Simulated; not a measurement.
# Mg2Cu4O5, PBE: a self-consistent calculation at fixed positions

Program: an electronic-structure code (development build), plane waves with its own PAW datasets. The cell is a crystal's, with a point defect. It was generated, and needn't be a real material.

## Input

Lengths are in Å, energies in eV and positions fractional. Keys for the starting density, mixing and convergence are left out.

```yaml
crystal:
  lattice:
    - [3.964487, -0.132202, 0.031578]
    - [-0.309023, 9.160397, -0.237525]
    - [0.025184, -0.081038, 3.295694]
  atoms:
    - { symbol: Mg, position: [0.246262, 0.236855, 0.364165] }
    - { symbol: Mg, position: [0.758728, 0.753396, 0.601306] }
    - { symbol: Cu, position: [0.739511, 0.083988, 0.810054] }
    - { symbol: Cu, position: [0.756498, 0.40727, 0.811194] }
    - { symbol: Cu, position: [0.224576, 0.910161, 0.179993] }
    - { symbol: Cu, position: [0.234295, 0.586305, 0.158291] }
    - { symbol: O, position: [0.781822, 0.238375, 0.455758] }
    - { symbol: O, position: [0.254227, 0.096015, 0.877918] }
    - { symbol: O, position: [0.222418, 0.395935, 0.851091] }
    - { symbol: O, position: [0.753861, 0.915486, 0.143969] }
    - { symbol: O, position: [0.725537, 0.588536, 0.154076] }
kpoints:
  mp_grid: { grid: [5, 2, 6], shift: [0.5, 0.0, 0.0] }
magnetization:
  spin_polarized: false
scf:
  occupations: { method: fermi_dirac }
  lower_state_search: "off"
hamiltonian:
  pseudopotentials: { kind: paw }
  xc: pbe
basis:
  ecutwfc: 420
```

## Result

- Free energy: -33183.9223 eV per cell, -3016.7202 eV per atom (its zero depends on the PAW datasets)
- Energy extrapolated to zero smearing: -33183.8489 eV per cell
- Valence electrons: 126
- k-points at the start of the run: 32
- Spin: not polarised

Electrons near each atom are the smooth valence density's integral over a sphere (radii in Å: Mg 1.40, Cu 1.40, O 0.95). The spheres may overlap, only waves up to 11 Å⁻¹ are summed, and the values aren't ionic charges.

| Atom | Electrons |
|---|---|
| Mg 1 | 9.87 |
| Mg 2 | 9.11 |
| Cu 3 | 19.15 |
| Cu 4 | 19.12 |
| Cu 5 | 18.82 |
| Cu 6 | 18.79 |
| O 7 | 5.76 |
| O 8 | 5.71 |
| O 9 | 5.70 |
| O 10 | 5.69 |
| O 11 | 5.68 |

Long-wave Fourier components of the smooth valence density, as its integral over the cell times exp(-iG·r), in electrons:

| h k l | d, Å | Re | Im |
|---|---|---|---|
| 0 1 0 | 9.137 | 1.97 | -6.69 |
| 0 2 0 | 4.568 | 16.1 | -0.62 |
| 1 0 0 | 3.958 | 5.51 | 4.98 |
| 1 -1 0 | 3.723 | -12.1 | -0.26 |
| 1 1 0 | 3.547 | 10.8 | 1.27 |
| 0 0 1 | 3.292 | 22.2 | -1.44 |
| 0 1 -1 | 3.148 | -26.5 | 5.32 |
| 1 -2 0 | 3.095 | 1.08 | -6.74 |
| 0 1 1 | 3.049 | 23.1 | 3.45 |
| 0 3 0 | 3.046 | -0.82 | 4.84 |
| 1 2 0 | 2.897 | -1.36 | 0.67 |
| 0 2 -1 | 2.736 | 29.9 | -1.94 |
| 0 2 1 | 2.610 | 26.2 | 1.48 |
| 1 0 1 | 2.547 | -43.0 | -10.8 |

This state isn't known to be the ground state.
